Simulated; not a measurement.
# SiO4H8, LDA: a self-consistent calculation at fixed positions

Program: an electronic-structure code (development build), plane waves with its own PAW datasets. The system is an isolated atom, molecule or cluster in a periodic box.

## Input

Lengths are in Å, energies in eV and positions fractional. Keys for the starting density, mixing and convergence are left out.

```yaml
crystal:
  lattice:
    - [13.343512, 0.0, 0.0]
    - [0.0, 13.343512, 0.0]
    - [0.0, 0.0, 13.343512]
  atoms:
    - { symbol: Si, position: [0.5, 0.5, 0.5] }
    - { symbol: O, position: [0.579360881, 0.579360881, 0.579360881] }
    - { symbol: H, position: [0.580801071, 0.580801071, 0.652026851] }
    - { symbol: H, position: [0.628284924, 0.628284924, 0.557059144] }
    - { symbol: O, position: [0.579360881, 0.420639119, 0.420639119] }
    - { symbol: H, position: [0.628284924, 0.371715076, 0.442940856] }
    - { symbol: H, position: [0.580801071, 0.419198929, 0.347973149] }
    - { symbol: O, position: [0.420639119, 0.579360881, 0.420639119] }
    - { symbol: H, position: [0.371715076, 0.628284924, 0.442940856] }
    - { symbol: H, position: [0.419198929, 0.580801071, 0.347973149] }
    - { symbol: O, position: [0.420639119, 0.420639119, 0.579360881] }
    - { symbol: H, position: [0.419198929, 0.419198929, 0.652026851] }
    - { symbol: H, position: [0.371715076, 0.371715076, 0.557059144] }
kpoints:
  mp_grid: { grid: [1, 1, 1], shift: [0.0, 0.0, 0.0] }
magnetization:
  spin_polarized: false
scf:
  occupations: { method: fermi_dirac }
  lower_state_search: "off"
hamiltonian:
  pseudopotentials: { kind: paw }
  xc: lda
basis:
  ecutwfc: 420
```

## Result

- Free energy: -2945.6775 eV per cell, -226.5906 eV per atom (its zero depends on the PAW datasets)
- Energy extrapolated to zero smearing: -2945.5490 eV per cell
- Valence electrons: 36
- k-points at the start of the run: 1
- Spin: not polarised

Electrons near each atom are the smooth valence density's integral over a sphere (radii in Å: Si 1.40, O 0.95, H 0.66). The spheres may overlap, only waves up to 11 Å⁻¹ are summed, and the values aren't ionic charges.

| Atom | Electrons |
|---|---|
| Si 1 | 4.52 |
| O 2 | 6.04 |
| H 3 | 1.01 |
| H 4 | 1.02 |
| O 5 | 6.04 |
| H 6 | 1.02 |
| H 7 | 1.01 |
| O 8 | 6.04 |
| H 9 | 1.02 |
| H 10 | 1.01 |
| O 11 | 6.04 |
| H 12 | 1.01 |
| H 13 | 1.02 |

Long-wave Fourier components of the smooth valence density, as its integral over the cell times exp(-iG·r), in electrons:

| h k l | d, Å | Re | Im |
|---|---|---|---|
| 0 0 1 | 13.344 | -30.1 | 0.00 |
| 0 1 0 | 13.344 | -30.4 | 0.00 |
| 1 0 0 | 13.344 | -30.4 | 0.00 |
| 0 1 1 | 9.435 | 25.5 | 0.00 |
| 0 1 -1 | 9.435 | 25.5 | 0.00 |
| 1 0 1 | 9.435 | 25.5 | 0.00 |
| 1 0 -1 | 9.435 | 25.5 | 0.00 |
| 1 1 0 | 9.435 | 25.9 | 0.00 |
| 1 -1 0 | 9.435 | 25.9 | 0.00 |
| 1 1 1 | 7.704 | -21.8 | -3.79 |
| 1 1 -1 | 7.704 | -21.8 | 3.79 |
| 1 -1 1 | 7.704 | -21.8 | 3.79 |
| 1 -1 -1 | 7.704 | -21.8 | -3.79 |
| 0 0 2 | 6.672 | 16.4 | 0.00 |

This state isn't known to be the ground state.
